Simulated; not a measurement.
# B2Be4O6F2, PBEsol: a self-consistent calculation at fixed positions

Program: an electronic-structure code (development build), plane waves with its own PAW datasets. The cell is strained, with displaced atoms. It was generated, and needn't be a real material.

## Input

Lengths are in Å, energies in eV and positions fractional. Keys for the starting density, mixing and convergence are left out.

```yaml
crystal:
  lattice:
    - [4.539152, 0.01731, 0.013651]
    - [-2.254585, 3.926444, 0.012247]
    - [-2.239018, 1.344282, 8.590563]
  atoms:
    - { symbol: B, position: [0.7606, 0.248599, 0.248747] }
    - { symbol: B, position: [0.241122, 0.759727, 0.752077] }
    - { symbol: Be, position: [0.42167, 0.565097, 0.314245] }
    - { symbol: Be, position: [0.05856, 0.941534, 0.182885] }
    - { symbol: Be, position: [0.563751, 0.42761, 0.687631] }
    - { symbol: Be, position: [0.938411, 0.052394, 0.811506] }
    - { symbol: O, position: [0.062119, 0.250566, 0.246932] }
    - { symbol: O, position: [0.74191, 0.554319, 0.249187] }
    - { symbol: O, position: [0.442532, 0.936664, 0.254454] }
    - { symbol: O, position: [0.946294, 0.756263, 0.754114] }
    - { symbol: O, position: [0.252356, 0.448943, 0.750198] }
    - { symbol: O, position: [0.556446, 0.062699, 0.750562] }
    - { symbol: F, position: [0.50378, 0.507778, 0.503211] }
    - { symbol: F, position: [0.014676, 0.001039, 0.002777] }
kpoints:
  mp_grid: { grid: [5, 5, 2], shift: [0.5, 0.0, 0.5] }
magnetization:
  spin_polarized: false
scf:
  occupations: { method: fermi_dirac }
  lower_state_search: "off"
hamiltonian:
  pseudopotentials: { kind: paw }
  xc: pbesol
basis:
  ecutwfc: 420
```

## Result

- Free energy: -5650.8045 eV per cell, -403.6289 eV per atom (its zero depends on the PAW datasets)
- Energy extrapolated to zero smearing: -5650.8045 eV per cell
- Valence electrons: 64
- k-points at the start of the run: 25
- Spin: not polarised

Electrons near each atom are the smooth valence density's integral over a sphere (radii in Å: B 1.15, Be 1.31, O 0.95, F 0.96). The spheres may overlap, only waves up to 11 Å⁻¹ are summed, and the values aren't ionic charges.

| Atom | Electrons |
|---|---|
| B 1 | 4.89 |
| B 2 | 5.11 |
| Be 3 | 4.28 |
| Be 4 | 4.34 |
| Be 5 | 4.30 |
| Be 6 | 4.15 |
| O 7 | 5.97 |
| O 8 | 5.89 |
| O 9 | 5.92 |
| O 10 | 6.00 |
| O 11 | 5.89 |
| O 12 | 5.94 |
| F 13 | 6.78 |
| F 14 | 6.79 |

Long-wave Fourier components of the smooth valence density, as the integral over the cell of the density times exp(-iG·r), in electrons:

| h k l | d, Å | Re | Im |
|---|---|---|---|
| 0 0 1 | 8.591 | 0.23 | 0.03 |
| 0 0 2 | 4.295 | -25.3 | -0.13 |
| 1 0 0 | 3.905 | -0.19 | -0.78 |
| 0 1 0 | 3.884 | 0.10 | 0.38 |
| 1 -1 -1 | 3.874 | -0.47 | -0.52 |
| 0 1 1 | 3.773 | 8.15 | -0.26 |
| 1 0 -1 | 3.762 | 8.54 | -0.61 |
| 1 -1 0 | 3.750 | 8.35 | -0.35 |
| 1 0 1 | 3.379 | 17.3 | -0.59 |
| 1 -1 -2 | 3.348 | 16.4 | 0.39 |
| 0 1 -1 | 3.344 | 16.7 | -0.36 |
| 0 1 2 | 3.142 | -0.63 | 0.47 |
| 1 -1 1 | 3.120 | 0.84 | -0.94 |
| 1 0 -2 | 3.118 | 0.09 | 0.10 |

This state isn't known to be the ground state.
